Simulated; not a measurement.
# F6NiSn, PBE +U: a self-consistent calculation at fixed positions

Program: an electronic-structure code (development build), plane waves with its own PAW datasets. The cell is a known structure type with other elements put in, then strained and with its atoms displaced. It was generated, and needn't be a real material. It carries a charge of +1 e.

## Input

Lengths are in Å, energies in eV and positions fractional. Keys for the starting density, mixing and convergence are left out.

```yaml
crystal:
  lattice:
    - [2.401671, 4.243419, -0.092661]
    - [-2.575582, 4.343827, 0.028388]
    - [-2.626312, 1.448086, 4.483825]
  atoms:
    - { symbol: F, position: [0.431095, 0.550717, 0.249288] }
    - { symbol: F, position: [0.013899, 0.181446, 0.256711] }
    - { symbol: F, position: [0.803329, 0.757323, 0.257364] }
    - { symbol: F, position: [0.562577, 0.467134, 0.741977] }
    - { symbol: F, position: [0.968935, 0.831006, 0.748885] }
    - { symbol: F, position: [0.198562, 0.223735, 0.748314] }
    - { symbol: Ni, position: [0.4832, 0.013959, 0.489782] }
    - { symbol: Sn, position: [0.992606, 0.009154, 0.992453] }
kpoints:
  mp_grid: { grid: [5, 5, 4], shift: [0.5, 0.5, 0.0] }
magnetization:
  spin_polarized: true
scf:
  occupations: { method: fermi_dirac, width: 0.028 }
hamiltonian:
  pseudopotentials: { kind: paw }
  xc: pbe
  hubbard:
    projectors: all-electron-ortho-atomic
    sites: [{ species: Ni, l: d, u_eff: 4.73 }]
total_charge: 1
basis:
  ecutwfc: 420
```

## Result

- Free energy: -16716.0878 eV per cell, -2089.5110 eV per atom (its zero depends on the PAW datasets)
- Energy extrapolated to zero smearing: -16716.0796 eV per cell
- Valence electrons: 73
- k-points at the start of the run: 51
- Spin: collinear
- Total spin moment of the cell: about 3.0 μB

Electrons near each atom are the smooth valence density's integral over a sphere (radii in Å: F 0.96, Ni 1.38, Sn 1.40). The spheres may overlap, only waves up to 11 Å⁻¹ are summed, and the values aren't ionic charges. The spin moments are the program's own, from other spheres that don't overlap.

| Atom | Electrons | Spin moment, μB |
|---|---|---|
| F 1 | 6.67 | 0.15 |
| F 2 | 6.63 | 0.19 |
| F 3 | 6.60 | 0.24 |
| F 4 | 6.69 | 0.12 |
| F 5 | 6.65 | 0.17 |
| F 6 | 6.66 | 0.18 |
| Ni 7 | 16.59 | 1.82 |
| Sn 8 | 13.08 | 0.00 |

Eigenvalues of the Hubbard occupation matrices (spin up; spin down):

- Ni 7 3d: 1.00 1.00 1.00 1.00 1.00; 0.06 0.08 0.98 0.99 0.99

Long-wave Fourier components of the smooth valence density, as the integral over the cell of the density times exp(-iG·r), in electrons:

| h k l | d, Å | Re | Im |
|---|---|---|---|
| 0 0 1 | 4.430 | -5.90 | -0.46 |
| 0 1 1 | 4.203 | -0.46 | 1.29 |
| 1 1 0 | 4.103 | -0.03 | -1.35 |
| 1 0 0 | 3.970 | -0.21 | -0.72 |
| 1 0 -1 | 3.650 | 18.6 | 0.51 |
| 0 1 0 | 3.599 | 18.4 | -1.27 |
| 1 1 1 | 3.578 | 18.7 | 1.70 |
| 0 1 2 | 2.692 | 23.9 | 1.07 |
| 1 1 -1 | 2.648 | 23.5 | -0.86 |
| 1 0 1 | 2.551 | 22.9 | 2.28 |
| 1 2 1 | 2.524 | 5.54 | -0.81 |
| 1 -1 -1 | 2.485 | 6.54 | 0.65 |
| 2 1 0 | 2.436 | 5.78 | 1.68 |
| 1 0 -2 | 2.302 | -8.62 | -1.18 |

This state isn't known to be the ground state.
